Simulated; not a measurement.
# O2Bi2F2Ca2, LC-ωPBE: a self-consistent calculation at fixed positions

Program: an electronic-structure code (development build), plane waves with its own PAW datasets. The cell is strained, with displaced atoms. It was generated, and needn't be a real material.

## Input

Lengths are in Å, energies in eV and positions fractional. Keys for the starting density, mixing and convergence are left out.

```yaml
crystal:
  lattice:
    - [2.69863, 2.707698, 0.008754]
    - [2.696818, -2.705886, -0.010514]
    - [0.004464, -0.048853, -13.692558]
  atoms:
    - { symbol: O, position: [0.256857, 0.219896, 0.999346] }
    - { symbol: O, position: [0.686003, 0.770863, 0.998675] }
    - { symbol: Bi, position: [0.260643, 0.690626, 0.914867] }
    - { symbol: Bi, position: [0.727244, 0.227558, 0.079698] }
    - { symbol: F, position: [0.275508, 0.180752, 0.506972] }
    - { symbol: F, position: [0.752274, 0.822122, 0.508376] }
    - { symbol: Ca, position: [0.238599, 0.656472, 0.591715] }
    - { symbol: Ca, position: [0.729925, 0.207141, 0.394827] }
kpoints:
  mp_grid: { grid: [3, 3, 1], shift: [0, 0, 0] }
magnetization:
  spin_polarized: false
scf:
  occupations: { method: cold, width: 0.113 }
hamiltonian:
  pseudopotentials: { kind: paw }
  xc: lc_wpbe
basis:
  ecutwfc: 420
```

## Result

The hybrid ran on the mesh above. Its free energy and density were then corrected to a 5×5×2 mesh, by adding the change that a PBE run showed between the two meshes.

- Free energy: -31162.9898 eV per cell, -3895.3737 eV per atom (its zero depends on the PAW datasets)
- Valence electrons: 76
- k-points at the start of the run: 5
- Spin: not polarised

Electrons near each atom are the smooth valence density's integral over a sphere (radii in Å: O 0.95, Bi 1.40, F 0.96, Ca 1.40). The spheres may overlap, only waves up to 11 Å⁻¹ are summed, and the values aren't ionic charges.

| Atom | Electrons |
|---|---|
| O 1 | 5.81 |
| O 2 | 5.84 |
| Bi 3 | 12.89 |
| Bi 4 | 12.84 |
| F 5 | 6.78 |
| F 6 | 6.78 |
| Ca 7 | 8.42 |
| Ca 8 | 8.36 |

Long-wave Fourier components of the smooth valence density, as its integral over the cell times exp(-iG·r), in electrons:

| h k l | d, Å | Re | Im |
|---|---|---|---|
| 0 0 1 | 13.692 | 7.48 | 0.52 |
| 0 0 2 | 6.846 | 43.1 | -0.11 |
| 0 0 3 | 4.564 | 2.31 | 2.61 |
| 1 0 0 | 3.823 | -5.52 | -0.41 |
| 0 1 0 | 3.820 | 2.79 | -1.28 |
| 1 0 -1 | 3.686 | -19.1 | -0.89 |
| 0 1 1 | 3.685 | -19.4 | -5.22 |
| 1 0 1 | 3.678 | 13.7 | 1.00 |
| 0 1 -1 | 3.675 | 11.7 | 4.98 |
| 0 0 4 | 3.423 | 3.52 | -4.32 |
| 1 0 -2 | 3.344 | -7.46 | -0.31 |
| 0 1 2 | 3.344 | 0.49 | 0.19 |
| 1 0 2 | 3.331 | -0.07 | -1.35 |
| 0 1 -2 | 3.328 | 8.90 | -0.47 |

This state isn't known to be the ground state.
